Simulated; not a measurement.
# Cr4Si2O8, PBE: a self-consistent calculation at fixed positions

Program: an electronic-structure code (development build), plane waves with its own PAW datasets. The cell is strained, with displaced atoms. It was generated, and needn't be a real material.

## Input

Lengths are in Å, energies in eV and positions fractional. Keys for the starting density, mixing and convergence are left out.

```yaml
crystal:
  lattice:
    - [-2.827608, 0.043352, 4.785499]
    - [2.82688, 0.086706, 4.785066]
    - [2.8697, 5.661676, 0.075535]
  atoms:
    - { symbol: Cr, position: [0.482278, 0.480407, 0.256725] }
    - { symbol: Cr, position: [0.768093, 0.771213, 0.246099] }
    - { symbol: Cr, position: [0.520703, 0.520587, 0.751139] }
    - { symbol: Cr, position: [0.231164, 0.23129, 0.744205] }
    - { symbol: Si, position: [0.128079, 0.123283, 0.248193] }
    - { symbol: Si, position: [0.877987, 0.868981, 0.754218] }
    - { symbol: O, position: [0.325581, 0.136767, 0.090801] }
    - { symbol: O, position: [0.143981, 0.315607, 0.408066] }
    - { symbol: O, position: [0.262825, 0.778295, 0.40557] }
    - { symbol: O, position: [0.773389, 0.264247, 0.097251] }
    - { symbol: O, position: [0.674004, 0.85975, 0.898784] }
    - { symbol: O, position: [0.86513, 0.675107, 0.599822] }
    - { symbol: O, position: [0.739967, 0.218943, 0.60203] }
    - { symbol: O, position: [0.221874, 0.736224, 0.898228] }
kpoints:
  mp_grid: { grid: [4, 4, 3], shift: [0.0, 0.0, 0.0] }
magnetization:
  spin_polarized: false
scf:
  occupations: { method: fermi_dirac }
  lower_state_search: "off"
hamiltonian:
  pseudopotentials: { kind: paw }
  xc: pbe
basis:
  ecutwfc: 420
```

## Result

- Free energy: -19322.2061 eV per cell, -1380.1576 eV per atom (its zero depends on the PAW datasets)
- Energy extrapolated to zero smearing: -19321.8678 eV per cell
- Valence electrons: 112
- k-points at the start of the run: 26
- Spin: not polarised

Electrons near each atom are the smooth valence density's integral over a sphere (radii in Å: Cr 1.40, Si 1.40, O 0.95). The spheres may overlap, only waves up to 11 Å⁻¹ are summed, and the values aren't ionic charges.

| Atom | Electrons |
|---|---|
| Cr 1 | 13.34 |
| Cr 2 | 13.37 |
| Cr 3 | 13.41 |
| Cr 4 | 13.50 |
| Si 5 | 7.03 |
| Si 6 | 7.44 |
| O 7 | 5.82 |
| O 8 | 5.81 |
| O 9 | 5.86 |
| O 10 | 5.81 |
| O 11 | 5.85 |
| O 12 | 5.82 |
| O 13 | 5.85 |
| O 14 | 5.84 |

Long-wave Fourier components of the smooth valence density, as its integral over the cell times exp(-iG·r), in electrons:

| h k l | d, Å | Re | Im |
|---|---|---|---|
| 0 0 1 | 5.638 | -0.54 | 0.89 |
| 1 1 0 | 4.784 | -0.14 | -0.14 |
| 0 1 1 | 4.513 | 14.1 | 0.42 |
| 1 0 0 | 4.471 | -14.2 | 0.01 |
| 1 0 -1 | 4.469 | -14.2 | 0.69 |
| 0 1 0 | 4.425 | -13.5 | 0.10 |
| 1 1 1 | 3.697 | 0.90 | -0.21 |
| 1 1 -1 | 3.600 | -1.60 | 0.36 |
| 0 1 2 | 3.014 | 0.18 | -1.53 |
| 1 0 1 | 2.976 | 0.66 | 1.25 |
| 1 0 -2 | 2.974 | 0.40 | 0.14 |
| 0 1 -1 | 2.937 | -0.23 | 0.75 |
| 1 -1 -1 | 2.827 | -0.41 | -0.03 |
| 0 0 2 | 2.819 | -25.9 | -0.18 |

This state isn't known to be the ground state.
